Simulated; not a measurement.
# Sn4Sr2Cu2, r2SCAN: a self-consistent calculation at fixed positions

Program: an electronic-structure code (development build), plane waves with its own PAW datasets. The cell is a known structure type with other elements put in, then strained and with its atoms displaced. It was generated, and needn't be a real material.

## Input

Lengths are in Å, energies in eV and positions fractional. Keys for the starting density, mixing and convergence are left out.

```yaml
crystal:
  lattice:
    - [4.553132, -0.166072, 0.070984]
    - [2.631785, -9.888542, 0.068302]
    - [-0.070208, 0.015171, -4.4008]
  atoms:
    - { symbol: Sn, position: [0.053545, 0.902958, 0.761457] }
    - { symbol: Sn, position: [0.947163, 0.078836, 0.28174] }
    - { symbol: Sr, position: [0.394716, 0.224891, 0.766353] }
    - { symbol: Sr, position: [0.586399, 0.781074, 0.27566] }
    - { symbol: Sn, position: [0.746691, 0.494716, 0.765375] }
    - { symbol: Sn, position: [0.247477, 0.50029, 0.312888] }
    - { symbol: Cu, position: [0.137568, 0.652833, 0.751253] }
    - { symbol: Cu, position: [0.837049, 0.355807, 0.258754] }
kpoints:
  mp_grid: { grid: [4, 2, 4], shift: [0.5, 0.0, 0.0] }
magnetization:
  spin_polarized: false
scf:
  occupations: { method: fermi_dirac }
  lower_state_search: "off"
hamiltonian:
  pseudopotentials: { kind: paw }
  xc: r2scan
basis:
  ecutwfc: 500
```

## Result

- Free energy: -44530.3667 eV per cell, -5566.2958 eV per atom (its zero depends on the PAW datasets)
- Energy extrapolated to zero smearing: -44530.3232 eV per cell
- Valence electrons: 114
- k-points at the start of the run: 16
- Spin: not polarised

Electrons near each atom are the smooth valence density's integral over a sphere (radii in Å: Sn 1.40, Sr 1.40, Cu 1.40). The spheres may overlap, only waves up to 11 Å⁻¹ are summed, and the values aren't ionic charges.

| Atom | Electrons |
|---|---|
| Sn 1 | 12.44 |
| Sn 2 | 12.36 |
| Sr 3 | 8.03 |
| Sr 4 | 8.05 |
| Sn 5 | 12.39 |
| Sn 6 | 12.40 |
| Cu 7 | 18.72 |
| Cu 8 | 18.66 |

Long-wave Fourier components of the smooth valence density, as its integral over the cell times exp(-iG·r), in electrons:

| h k l | d, Å | Re | Im |
|---|---|---|---|
| 0 1 0 | 9.786 | -22.7 | 1.41 |
| 0 2 0 | 4.893 | 8.94 | 2.89 |
| 1 1 0 | 4.497 | 22.0 | 1.30 |
| 0 0 1 | 4.399 | -5.56 | 1.01 |
| 1 0 0 | 4.356 | 28.5 | 0.88 |
| 0 1 -1 | 4.020 | 26.5 | 1.25 |
| 0 1 1 | 4.005 | -22.3 | -0.14 |
| 1 2 0 | 3.861 | -10.3 | 0.91 |
| 1 -1 0 | 3.607 | -15.2 | -3.71 |
| 0 2 -1 | 3.280 | -19.1 | 3.61 |
| 0 2 1 | 3.263 | 13.4 | -2.09 |
| 0 3 0 | 3.262 | 4.57 | -3.13 |
| 1 1 -1 | 3.196 | 21.5 | -0.64 |
| 1 0 -1 | 3.141 | -19.8 | -0.18 |

This state isn't known to be the ground state.
